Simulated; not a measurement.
# PdHgCl6Cs2, PBE: a self-consistent calculation at fixed positions

Program: an electronic-structure code (development build), plane waves with its own PAW datasets. The cell is strained, with displaced atoms. It was generated, and needn't be a real material.

## Input

Lengths are in Å, energies in eV and positions fractional. Keys for the starting density, mixing and convergence are left out.

```yaml
crystal:
  lattice:
    - [-0.095277, 7.55916, -0.147698]
    - [7.498953, -0.095277, 0.079674]
    - [3.643552, 3.839992, -5.537954]
  atoms:
    - { symbol: Pd, position: [0.02189, 0.001447, 0.971131] }
    - { symbol: Hg, position: [0.518699, 0.531697, 0.974987] }
    - { symbol: Cl, position: [0.280121, 0.283489, 0.439726] }
    - { symbol: Cl, position: [0.700732, 0.720182, 0.556835] }
    - { symbol: Cs, position: [0.761892, 0.251603, 0.494716] }
    - { symbol: Cs, position: [0.267794, 0.75361, 0.503047] }
    - { symbol: Cl, position: [0.219912, 0.217121, 0.993052] }
    - { symbol: Cl, position: [0.236454, 0.773699, 0.980327] }
    - { symbol: Cl, position: [0.780776, 0.802135, 0.980757] }
    - { symbol: Cl, position: [0.786347, 0.221985, 0.987691] }
kpoints:
  mp_grid: { grid: [3, 3, 4], shift: [0.5, 0.0, 0.0] }
magnetization:
  spin_polarized: false
scf:
  occupations: { method: methfessel_paxton, width: 0.0141 }
  lower_state_search: "off"
hamiltonian:
  pseudopotentials: { kind: paw }
  xc: pbe
basis:
  ecutwfc: 420
```

## Result

- Free energy: -38616.3071 eV per cell, -3861.6307 eV per atom (its zero depends on the PAW datasets)
- Energy extrapolated to zero smearing: -38616.3071 eV per cell
- Valence electrons: 98
- k-points at the start of the run: 19
- Spin: not polarised

Electrons near each atom are the smooth valence density's integral over a sphere (radii in Å: Pd 1.40, Hg 1.40, Cl 1.28, Cs 1.40). The spheres may overlap, only waves up to 11 Å⁻¹ are summed, and the values aren't ionic charges.

| Atom | Electrons |
|---|---|
| Pd 1 | 17.28 |
| Hg 2 | 18.49 |
| Cl 3 | 6.14 |
| Cl 4 | 6.23 |
| Cs 5 | 6.68 |
| Cs 6 | 6.68 |
| Cl 7 | 6.24 |
| Cl 8 | 6.21 |
| Cl 9 | 6.26 |
| Cl 10 | 6.17 |

Long-wave Fourier components of the smooth valence density, as its integral over the cell times exp(-iG·r), in electrons:

| h k l | d, Å | Re | Im |
|---|---|---|---|
| 1 0 1 | 6.342 | 1.63 | 0.08 |
| 0 1 0 | 6.254 | 1.64 | 3.13 |
| 0 1 1 | 6.136 | 0.18 | 3.70 |
| 1 0 0 | 6.117 | -0.61 | -0.46 |
| 0 0 1 | 5.500 | 31.9 | 7.35 |
| 1 -1 0 | 5.387 | 31.8 | 2.74 |
| 1 1 1 | 5.256 | 32.1 | 0.04 |
| 1 -1 1 | 3.933 | 28.5 | 4.01 |
| 1 1 2 | 3.824 | 28.3 | 1.82 |
| 2 0 1 | 3.776 | 28.1 | -3.08 |
| 1 1 0 | 3.776 | 28.4 | -7.84 |
| 1 -1 -1 | 3.770 | 28.0 | -5.02 |
| 0 2 1 | 3.748 | 28.2 | -2.44 |
| 1 0 2 | 3.350 | 4.74 | 0.85 |

This state isn't known to be the ground state.
